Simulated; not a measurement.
# P2Cu3Na3, B3LYP5: a self-consistent calculation at fixed positions

Program: an electronic-structure code (development build), plane waves with its own PAW datasets. The cell is a known structure type with other elements put in, at an estimated volume. It was generated, and needn't be a real material.

## Input

Lengths are in Å, energies in eV and positions fractional. Keys for the starting density, mixing and convergence are left out.

```yaml
crystal:
  lattice:
    - [2.605003, 4.511993, 0.0]
    - [-2.605003, 4.511993, 0.0]
    - [0.0, -3.007995, 6.051012]
  atoms:
    - { symbol: P, position: [0.7434, 0.7434, 0.2302] }
    - { symbol: P, position: [0.2566, 0.2566, 0.7698] }
    - { symbol: Cu, position: [0.5, 0.5, 0.0] }
    - { symbol: Cu, position: [0.0, 0.5, 0.0] }
    - { symbol: Cu, position: [0.5, 0.0, 0.0] }
    - { symbol: Na, position: [0.5, 0.5, 0.5] }
    - { symbol: Na, position: [0.0925, 0.0925, 0.2775] }
    - { symbol: Na, position: [0.9075, 0.9075, 0.7225] }
kpoints:
  mp_grid: { grid: [3, 3, 2], shift: [0, 0, 0] }
magnetization:
  spin_polarized: false
scf:
  occupations: { method: fermi_dirac }
hamiltonian:
  pseudopotentials: { kind: paw }
  xc: b3lyp5
basis:
  ecutwfc: 420
```

## Result

The hybrid ran on the mesh above. Its free energy and density were then corrected to a 4×4×3 mesh, by adding the change that a BLYP run showed between the two meshes.

- Free energy: -25871.7400 eV per cell, -3233.9675 eV per atom (its zero depends on the PAW datasets)
- Valence electrons: 94
- k-points at the start of the run: 8
- Spin: not polarised

Electrons near each atom are the smooth valence density's integral over a sphere (radii in Å: P 1.39, Cu 1.40, Na 1.40). The spheres may overlap, only waves up to 11 Å⁻¹ are summed, and the values aren't ionic charges.

| Atom | Electrons |
|---|---|
| P 1 | 5.46 |
| P 2 | 5.46 |
| Cu 3 | 19.22 |
| Cu 4 | 19.22 |
| Cu 5 | 19.22 |
| Na 6 | 8.15 |
| Na 7 | 8.32 |
| Na 8 | 8.32 |

Long-wave Fourier components of the smooth valence density, as its integral over the cell times exp(-iG·r), in electrons:

| h k l | d, Å | Re | Im |
|---|---|---|---|
| 0 0 1 | 6.051 | 43.1 | 0.00 |
| 0 1 0 | 4.379 | -11.7 | 0.00 |
| 1 0 0 | 4.379 | -11.7 | 0.00 |
| 1 1 -1 | 4.379 | -11.8 | 0.00 |
| 0 1 -1 | 4.040 | -9.13 | 0.00 |
| 1 0 -1 | 4.040 | -9.13 | 0.00 |
| 1 1 0 | 4.040 | -9.13 | 0.00 |
| 0 1 1 | 3.200 | -13.4 | 0.00 |
| 1 0 1 | 3.200 | -13.4 | 0.00 |
| 1 1 -2 | 3.200 | -13.4 | 0.00 |
| 0 0 2 | 3.026 | 34.3 | 0.00 |
| 0 1 -2 | 2.829 | -33.9 | 0.00 |
| 1 0 -2 | 2.829 | -33.9 | 0.00 |
| 1 1 1 | 2.829 | -33.9 | 0.00 |

This state isn't known to be the ground state.
